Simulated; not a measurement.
# Ni2LuS2, PBE with on-site exact exchange: a self-consistent calculation at fixed positions

Program: an electronic-structure code (development build), plane waves with its own PAW datasets. The cell is a known structure type with other elements put in, at an estimated volume. It was generated, and needn't be a real material.

## Input

Lengths are in Å, energies in eV and positions fractional. Keys for the starting density, mixing and convergence are left out.

```yaml
crystal:
  lattice:
    - [1.90946427, 3.30728929, 0.0]
    - [-1.90946427, 3.30728929, 0.0]
    - [0.0, 0.0, 6.32255627]
  atoms:
    - { symbol: Ni, position: [0.3333, 0.3334, 0.37649], spin: 1.5 }
    - { symbol: Ni, position: [0.6667, 0.6666, 0.62351], spin: -1.5 }
    - { symbol: Lu, position: [0.0, 0.0, 0.0] }
    - { symbol: S, position: [0.3333, 0.3334, 0.7463] }
    - { symbol: S, position: [0.6667, 0.6666, 0.2537] }
kpoints:
  mp_grid: { grid: [5, 5, 3], shift: [0.0, 0.0, 0.5] }
magnetization:
  spin_polarized: true
scf:
  occupations: { method: fermi_dirac, width: 0.0184 }
hamiltonian:
  pseudopotentials: { kind: paw }
  xc: pbe
  hubbard:
    projectors: all-electron-ortho-atomic
    sites: [{ species: Ni, l: d, exx: { coeff: 0.25 } }]
basis:
  ecutwfc: 420
```

## Result

- Free energy: -28196.5375 eV per cell, -5639.3075 eV per atom (its zero depends on the PAW datasets)
- Energy extrapolated to zero smearing: -28196.5375 eV per cell
- Valence electrons: 73
- k-points at the start of the run: 38 (the crystal's symmetry wasn't imposed)
- Spin: collinear
- Total spin moment of the cell: about 1.0 μB

Electrons near each atom are the smooth valence density's integral over a sphere (radii in Å: Ni 1.38, Lu 1.40, S 1.32). The spheres may overlap, only waves up to 11 Å⁻¹ are summed, and the values aren't ionic charges. The spin moments are the program's own, from other spheres that don't overlap.

| Atom | Electrons | Spin moment, μB |
|---|---|---|
| Ni 1 | 17.69 | 0.94 |
| Ni 2 | 17.87 | 0.04 |
| Lu 3 | 22.93 | 0.00 |
| S 4 | 5.62 | 0.00 |
| S 5 | 5.64 | 0.01 |

Long-wave Fourier components of the smooth valence density, as its integral over the cell times exp(-iG·r), in electrons:

| h k l | d, Å | Re | Im |
|---|---|---|---|
| 0 0 1 | 6.323 | -1.66 | 0.10 |
| 1 1 0 | 3.307 | 0.84 | -0.14 |
| 0 1 0 | 3.307 | 0.81 | 0.10 |
| 1 0 0 | 3.307 | 0.83 | 0.10 |
| 0 0 2 | 3.161 | 12.5 | -0.12 |
| 1 1 1 | 2.931 | 38.6 | 0.06 |
| 1 1 -1 | 2.931 | 14.5 | 0.16 |
| 0 1 1 | 2.931 | 14.5 | -0.06 |
| 0 1 -1 | 2.931 | 38.5 | -0.04 |
| 1 0 1 | 2.931 | 14.5 | -0.06 |
| 1 0 -1 | 2.931 | 38.5 | -0.04 |
| 1 1 2 | 2.285 | -4.79 | -0.05 |
| 1 1 -2 | 2.285 | 35.4 | -0.08 |
| 0 1 2 | 2.285 | 35.6 | -0.02 |

This state isn't known to be the ground state.
